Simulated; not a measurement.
# Ir2Nb2, PBE: a self-consistent calculation at fixed positions

Program: an electronic-structure code (development build), plane waves with its own PAW datasets. The cell matches entry 2310164 of the Crystallography Open Database, at 1.043 times its volume per atom.

## Input

Lengths are in Å, energies in eV and positions fractional. Keys for the starting density, mixing and convergence are left out.

```yaml
crystal:
  lattice:
    - [2.888362, 0.0, 3.917747]
    - [0.0, 2.888362, 0.0]
    - [2.888362, 0.0, -3.917747]
  atoms:
    - { symbol: Ir, position: [0.0, 0.0, 0.0], spin: 1, spin_axis: [0.68699, 0.72496, 0.04981] }
    - { symbol: Ir, position: [0.5, 0.0, 0.5], spin: 1, spin_axis: [-0.71059, 0.68882, 0.1435] }
    - { symbol: Nb, position: [0.0, 0.5, 0.5], spin: 1, spin_axis: [0.73665, 0.32992, -0.59034] }
    - { symbol: Nb, position: [0.5, 0.5, 0.0], spin: 1, spin_axis: [0.3663, -0.89608, -0.25072] }
kpoints:
  mp_grid: { grid: [4, 6, 4], shift: [0.5, 0.5, 0.5] }
magnetization:
  noncollinear: true
  spin_orbit: false
scf:
  occupations: { method: methfessel_paxton, width: 0.092 }
hamiltonian:
  pseudopotentials: { kind: paw }
  xc: pbe
basis:
  ecutwfc: 420
```

## Result

- Free energy: -32977.3221 eV per cell, -8244.3305 eV per atom (its zero depends on the PAW datasets)
- Energy extrapolated to zero smearing: -32977.3221 eV per cell
- Valence electrons: 60
- k-points at the start of the run: 24
- Spin: spinor wavefunctions, with every site's spin moment under 0.01 μB

Electrons near each atom are the smooth valence density's integral over a sphere (radii in Å: Ir 1.40, Nb 1.40). The spheres may overlap, only waves up to 11 Å⁻¹ are summed, and the values aren't ionic charges.

| Atom | Electrons |
|---|---|
| Ir 1 | 16.07 |
| Ir 2 | 16.07 |
| Nb 3 | 11.46 |
| Nb 4 | 11.46 |

Long-wave Fourier components of the smooth valence density, as its integral over the cell times exp(-iG·r), in electrons:

| h k l | d, Å | Re | Im |
|---|---|---|---|
| 1 0 -1 | 3.918 | 7.23 | 0.00 |
| 0 1 0 | 2.888 | 6.20 | 0.00 |
| 1 0 1 | 2.888 | 6.17 | 0.00 |
| 2 0 0 | 2.325 | 24.0 | 0.00 |
| 0 0 2 | 2.325 | 24.0 | 0.00 |
| 1 1 -1 | 2.325 | 24.0 | 0.00 |
| 1 -1 -1 | 2.325 | 24.0 | 0.00 |
| 1 1 1 | 2.042 | 19.4 | 0.00 |
| 1 -1 1 | 2.042 | 19.4 | 0.00 |
| 2 0 -2 | 1.959 | 17.9 | 0.00 |
| 0 1 2 | 1.811 | 3.29 | 0.00 |
| 0 1 -2 | 1.811 | 3.29 | 0.00 |
| 2 1 0 | 1.811 | 3.29 | 0.00 |
| 2 -1 0 | 1.811 | 3.29 | 0.00 |

This state isn't known to be the ground state.
